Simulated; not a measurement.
# Ag8O8K7Ba, a composed functional: a self-consistent calculation at fixed positions

Program: an electronic-structure code (development build), plane waves with its own PAW datasets. The cell is a crystal's, with a point defect. It was generated, and needn't be a real material.

## Input

Lengths are in Å, energies in eV and positions fractional. Keys for the starting density, mixing and convergence are left out.

```yaml
crystal:
  lattice:
    - [-4.713022, 4.71709, 8.048922]
    - [4.714554, -4.707088, 2.677982]
    - [4.730712, 4.724012, -2.676628]
  atoms:
    - { symbol: Ag, position: [0.066097, 0.060614, 0.286001] }
    - { symbol: Ag, position: [0.567046, 0.573701, 0.277656] }
    - { symbol: Ag, position: [0.065722, 0.782253, 0.001404] }
    - { symbol: Ag, position: [0.576891, 0.285766, 0.996735] }
    - { symbol: Ag, position: [0.43148, 0.420434, 0.710756] }
    - { symbol: Ag, position: [0.921337, 0.91755, 0.709849] }
    - { symbol: Ag, position: [0.434882, 0.703692, 0.01149] }
    - { symbol: Ag, position: [0.930232, 0.21824, 0.002965] }
    - { symbol: O, position: [0.995026, 0.279984, 0.278974] }
    - { symbol: O, position: [0.506111, 0.800063, 0.295011] }
    - { symbol: O, position: [0.155159, 0.865451, 0.301114] }
    - { symbol: O, position: [0.651478, 0.360052, 0.279314] }
    - { symbol: O, position: [0.014657, 0.710288, 0.724437] }
    - { symbol: O, position: [0.505118, 0.206647, 0.726564] }
    - { symbol: O, position: [0.365681, 0.651684, 0.711284] }
    - { symbol: O, position: [0.853807, 0.139002, 0.712084] }
    - { symbol: K, position: [0.084552, 0.406326, 0.683383] }
    - { symbol: K, position: [0.584447, 0.908252, 0.662273] }
    - { symbol: K, position: [0.257696, 0.575809, 0.319313] }
    - { symbol: K, position: [0.768373, 0.095431, 0.338312] }
    - { symbol: K, position: [0.408178, 0.079371, 0.325933] }
    - { symbol: Ba, position: [0.903968, 0.587516, 0.318126] }
    - { symbol: K, position: [0.249159, 0.93855, 0.703751] }
    - { symbol: K, position: [0.757474, 0.429123, 0.702457] }
kpoints:
  mp_grid: { grid: [2, 3, 3], shift: [0.0, 0.0, 0.5] }
magnetization:
  spin_polarized: false
scf:
  occupations: { method: cold, width: 0.0174 }
  lower_state_search: "off"
hamiltonian:
  pseudopotentials: { kind: paw }
  xc: { exchange: r2scan, correlation: pbe }
basis:
  ecutwfc: 500
```

## Result

- Free energy: -82136.1690 eV per cell, -3422.3404 eV per atom (its zero depends on the PAW datasets)
- Energy extrapolated to zero smearing: -82136.1688 eV per cell
- Valence electrons: 273
- k-points at the start of the run: 10
- Spin: not polarised

Electrons near each atom are the smooth valence density's integral over a sphere (radii in Å: Ag 1.40, O 0.95, K 1.40, Ba 1.40). The spheres may overlap, only waves up to 11 Å⁻¹ are summed, and the values aren't ionic charges.

| Atom | Electrons |
|---|---|
| Ag 1 | 18.61 |
| Ag 2 | 18.56 |
| Ag 3 | 18.61 |
| Ag 4 | 18.89 |
| Ag 5 | 18.52 |
| Ag 6 | 18.48 |
| Ag 7 | 18.55 |
| Ag 8 | 18.70 |
| O 9 | 5.83 |
| O 10 | 5.80 |
| O 11 | 5.76 |
| O 12 | 5.79 |
| O 13 | 5.80 |
| O 14 | 5.85 |
| O 15 | 5.71 |
| O 16 | 5.78 |
| K 17 | 7.92 |
| K 18 | 7.94 |
| K 19 | 7.91 |
| K 20 | 7.95 |
| K 21 | 7.91 |
| Ba 22 | 7.42 |
| K 23 | 7.91 |
| K 24 | 7.91 |

Long-wave Fourier components of the smooth valence density, as its integral over the cell times exp(-iG·r), in electrons:

| h k l | d, Å | Re | Im |
|---|---|---|---|
| 1 0 0 | 9.333 | 0.49 | 3.38 |
| 0 0 1 | 6.688 | 17.8 | -0.43 |
| 1 -1 0 | 6.664 | 16.0 | -0.77 |
| 1 0 -1 | 6.638 | 1.25 | 0.95 |
| 0 1 0 | 6.628 | -0.11 | 0.35 |
| 0 1 -1 | 5.422 | -7.28 | -0.66 |
| 1 -1 -1 | 4.723 | -19.3 | -1.77 |
| 1 -1 1 | 4.718 | -10.5 | -4.08 |
| 1 0 1 | 4.715 | -0.34 | 1.75 |
| 2 -1 0 | 4.702 | -2.24 | -2.25 |
| 2 0 0 | 4.667 | 81.4 | 2.64 |
| 1 1 0 | 4.665 | 81.6 | -1.62 |
| 2 0 -1 | 4.663 | 76.9 | -1.97 |
| 1 1 -1 | 4.659 | 82.4 | 4.52 |

This state isn't known to be the ground state.
